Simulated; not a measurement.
# Ga4N4, a composed functional: a self-consistent calculation at fixed positions

Program: an electronic-structure code (development build), plane waves with its own PAW datasets. The cell is strained, with displaced atoms. It was generated, and needn't be a real material.

## Input

Lengths are in Å, energies in eV and positions fractional. Keys for the starting density, mixing and convergence are left out.

```yaml
crystal:
  lattice:
    - [4.877394, 2.746574, 0.020971]
    - [-1.625073, 2.745319, 0.019289]
    - [3.252604, 0.037692, 5.160173]
  atoms:
    - { symbol: Ga, position: [0.991469, 0.289906, 0.585767] }
    - { symbol: Ga, position: [0.559413, 0.840522, 0.625477] }
    - { symbol: Ga, position: [0.126424, 0.53487, 0.107905] }
    - { symbol: Ga, position: [0.584815, 0.048271, 0.085076] }
    - { symbol: "N", position: [0.367092, 0.001042, 0.923035] }
    - { symbol: "N", position: [0.843703, 0.529569, 0.949866] }
    - { symbol: "N", position: [0.399918, 0.185583, 0.473404] }
    - { symbol: "N", position: [0.934394, 0.654218, 0.450849] }
kpoints:
  mp_grid: { grid: [4, 6, 4], shift: [0.5, 0.5, 0.5] }
magnetization:
  spin_polarized: false
scf:
  occupations: { method: fermi_dirac }
  lower_state_search: "off"
hamiltonian:
  pseudopotentials: { kind: paw }
  xc: { exchange: { rpbe: 0.69, b88: 0.31 }, correlation: lda }
basis:
  ecutwfc: 420
```

## Result

- Free energy: -16862.0456 eV per cell, -2107.7557 eV per atom (its zero depends on the PAW datasets)
- Energy extrapolated to zero smearing: -16862.0450 eV per cell
- Valence electrons: 72
- k-points at the start of the run: 48
- Spin: not polarised

Electrons near each atom are the smooth valence density's integral over a sphere (radii in Å: Ga 1.40, N 1.02). The spheres may overlap, only waves up to 11 Å⁻¹ are summed, and the values aren't ionic charges.

| Atom | Electrons |
|---|---|
| Ga 1 | 13.31 |
| Ga 2 | 13.67 |
| Ga 3 | 12.81 |
| Ga 4 | 12.83 |
| N 5 | 5.42 |
| N 6 | 4.96 |
| N 7 | 4.85 |
| N 8 | 5.36 |

Long-wave Fourier components of the smooth valence density, as its integral over the cell times exp(-iG·r), in electrons:

| h k l | d, Å | Re | Im |
|---|---|---|---|
| 0 0 1 | 5.159 | 0.34 | 2.35 |
| 1 0 1 | 4.935 | -9.53 | -5.79 |
| 1 0 0 | 4.903 | -1.15 | 1.88 |
| 0 1 0 | 3.058 | 1.90 | -1.55 |
| 0 1 -1 | 3.037 | 0.38 | -2.10 |
| 1 0 2 | 2.940 | 3.79 | 2.32 |
| 1 0 -1 | 2.920 | -0.32 | -0.35 |
| 2 0 1 | 2.798 | -20.0 | -4.08 |
| 1 -1 1 | 2.797 | -18.8 | -1.57 |
| 1 1 0 | 2.745 | -29.2 | -1.19 |
| 0 0 2 | 2.579 | 19.5 | -23.8 |
| 2 0 2 | 2.468 | -18.0 | -12.2 |
| 1 -1 0 | 2.466 | -21.8 | 11.2 |
| 1 -1 2 | 2.452 | 18.3 | 11.8 |

This state isn't known to be the ground state.
